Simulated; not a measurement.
# Cu2Zn2P4Ca2, r2SCAN: a self-consistent calculation at fixed positions

Program: an electronic-structure code (development build), plane waves with its own PAW datasets. The cell is a crystal's, with a point defect. It was generated, and needn't be a real material.

## Input

Lengths are in Å, energies in eV and positions fractional. Keys for the starting density, mixing and convergence are left out.

```yaml
crystal:
  lattice:
    - [3.952959, -0.044552, 0.054656]
    - [-2.015063, 3.409351, -0.04989]
    - [0.197869, -0.094313, 14.349251]
  atoms:
    - { symbol: Cu, position: [0.292696, 0.642027, 0.106412] }
    - { symbol: Cu, position: [0.582937, 0.269121, 0.880979] }
    - { symbol: Zn, position: [0.40028, 0.735228, 0.549902] }
    - { symbol: Zn, position: [0.690378, 0.324271, 0.432324] }
    - { symbol: P, position: [0.317774, 0.660357, 0.846444] }
    - { symbol: P, position: [0.702793, 0.347036, 0.142277] }
    - { symbol: Ca, position: [0.018614, 0.996818, 0.281818] }
    - { symbol: Ca, position: [0.982329, 0.029326, 0.72954] }
    - { symbol: P, position: [0.397513, 0.713006, 0.40774] }
    - { symbol: P, position: [0.575928, 0.281054, 0.61002] }
kpoints:
  mp_grid: { grid: [5, 5, 2], shift: [0.0, 0.0, 0.5] }
magnetization:
  spin_polarized: false
scf:
  occupations: { method: fermi_dirac, width: 0.1195 }
  lower_state_search: "off"
hamiltonian:
  pseudopotentials: { kind: paw }
  xc: r2scan
basis:
  ecutwfc: 500
```

## Result

- Free energy: -26596.9664 eV per cell, -2659.6966 eV per atom (its zero depends on the PAW datasets)
- Energy extrapolated to zero smearing: -26596.8764 eV per cell
- Valence electrons: 102
- k-points at the start of the run: 25
- Spin: not polarised

Electrons near each atom are the smooth valence density's integral over a sphere (radii in Å: Cu 1.40, Zn 1.40, P 1.39, Ca 1.40). The spheres may overlap, only waves up to 11 Å⁻¹ are summed, and the values aren't ionic charges.

| Atom | Electrons |
|---|---|
| Cu 1 | 18.60 |
| Cu 2 | 18.61 |
| Zn 3 | 12.00 |
| Zn 4 | 11.74 |
| P 5 | 4.75 |
| P 6 | 4.70 |
| Ca 7 | 8.49 |
| Ca 8 | 8.60 |
| P 9 | 5.27 |
| P 10 | 4.91 |

Long-wave Fourier components of the smooth valence density, as its integral over the cell times exp(-iG·r), in electrons:

| h k l | d, Å | Re | Im |
|---|---|---|---|
| 0 0 1 | 14.344 | 1.45 | 0.69 |
| 0 0 2 | 7.172 | 5.40 | 2.91 |
| 0 0 3 | 4.781 | -23.6 | -5.42 |
| 0 0 4 | 3.586 | -25.8 | -5.42 |
| 1 -1 0 | 3.446 | -17.9 | 0.34 |
| 0 1 0 | 3.386 | -7.51 | -3.35 |
| 1 0 0 | 3.380 | -21.1 | -4.33 |
| 1 -1 1 | 3.374 | 5.29 | 0.62 |
| 1 -1 -1 | 3.328 | -12.9 | -4.56 |
| 0 1 -1 | 3.305 | -19.5 | -9.14 |
| 1 0 1 | 3.303 | -11.3 | -15.7 |
| 0 1 1 | 3.286 | 5.50 | 3.09 |
| 1 0 -1 | 3.277 | 5.87 | -0.16 |
| 1 -1 2 | 3.144 | 8.25 | 4.49 |

This state isn't known to be the ground state.
